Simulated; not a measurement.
# In4Sr4Au4, PBE with spin-orbit coupling: a self-consistent calculation at fixed positions

Program: an electronic-structure code (development build), plane waves with its own PAW datasets. The cell is a known structure type with other elements put in, then strained and with its atoms displaced. It was generated, and needn't be a real material.

## Input

Lengths are in Å, energies in eV and positions fractional. Keys for the starting density, mixing and convergence are left out.

```yaml
crystal:
  lattice:
    - [7.64994, -0.003113, -0.037646]
    - [-0.001937, 4.822683, -0.00222]
    - [-0.042807, -0.004057, 8.875049]
  atoms:
    - { symbol: In, position: [0.131183, 0.20574, 0.056228] }
    - { symbol: In, position: [0.338654, 0.752123, 0.567878] }
    - { symbol: In, position: [0.648304, 0.204721, 0.437926] }
    - { symbol: In, position: [0.795769, 0.765621, 0.973541] }
    - { symbol: Sr, position: [0.994125, 0.15809, 0.719257] }
    - { symbol: Sr, position: [0.466194, 0.806825, 0.17356] }
    - { symbol: Sr, position: [0.501389, 0.233673, 0.817096] }
    - { symbol: Sr, position: [0.984764, 0.785273, 0.332551] }
    - { symbol: Au, position: [0.261179, 0.291386, 0.411849] }
    - { symbol: Au, position: [0.228609, 0.738194, 0.872013] }
    - { symbol: Au, position: [0.800956, 0.26886, 0.111599] }
    - { symbol: Au, position: [0.726655, 0.761604, 0.625846] }
kpoints:
  mp_grid: { grid: [3, 4, 2], shift: [0.0, 0.0, 0.5] }
magnetization:
  noncollinear: true
  spin_orbit: true
scf:
  occupations: { method: cold, width: 0.0275 }
hamiltonian:
  pseudopotentials: { kind: paw_fr }
  xc: pbe
basis:
  ecutwfc: 420
```

## Result

- Free energy: -89331.8475 eV per cell, -7444.3206 eV per atom (its zero depends on the PAW datasets)
- Energy extrapolated to zero smearing: -89331.8476 eV per cell
- Valence electrons: 168
- k-points at the start of the run: 12
- Spin: spinor wavefunctions, with every site's spin moment under 0.01 μB

Electrons near each atom are the smooth valence density's integral over a sphere (radii in Å: In 1.40, Sr 1.40, Au 1.40). The spheres may overlap, only waves up to 11 Å⁻¹ are summed, and the values aren't ionic charges.

| Atom | Electrons |
|---|---|
| In 1 | 11.53 |
| In 2 | 11.50 |
| In 3 | 11.43 |
| In 4 | 11.55 |
| Sr 5 | 8.09 |
| Sr 6 | 8.04 |
| Sr 7 | 8.04 |
| Sr 8 | 8.04 |
| Au 9 | 17.81 |
| Au 10 | 17.84 |
| Au 11 | 17.92 |
| Au 12 | 17.83 |

Long-wave Fourier components of the smooth valence density, as its integral over the cell times exp(-iG·r), in electrons:

| h k l | d, Å | Re | Im |
|---|---|---|---|
| 0 0 1 | 8.875 | 0.98 | 4.13 |
| 1 0 0 | 7.650 | 2.35 | 0.63 |
| 1 0 -1 | 5.822 | 14.5 | 9.50 |
| 1 0 1 | 5.766 | 20.8 | 0.86 |
| 0 1 0 | 4.823 | 9.46 | 1.84 |
| 0 0 2 | 4.437 | 21.2 | -2.30 |
| 0 1 -1 | 4.239 | 29.8 | -2.78 |
| 0 1 1 | 4.236 | -27.6 | 1.68 |
| 1 -1 0 | 4.081 | 1.60 | 10.5 |
| 1 1 0 | 4.078 | 1.94 | -0.49 |
| 1 0 -2 | 3.855 | -34.8 | 1.32 |
| 2 0 0 | 3.825 | -44.2 | 1.78 |
| 1 0 2 | 3.822 | 33.0 | -1.74 |
| 1 -1 -1 | 3.714 | -13.2 | -3.81 |

This state isn't known to be the ground state.
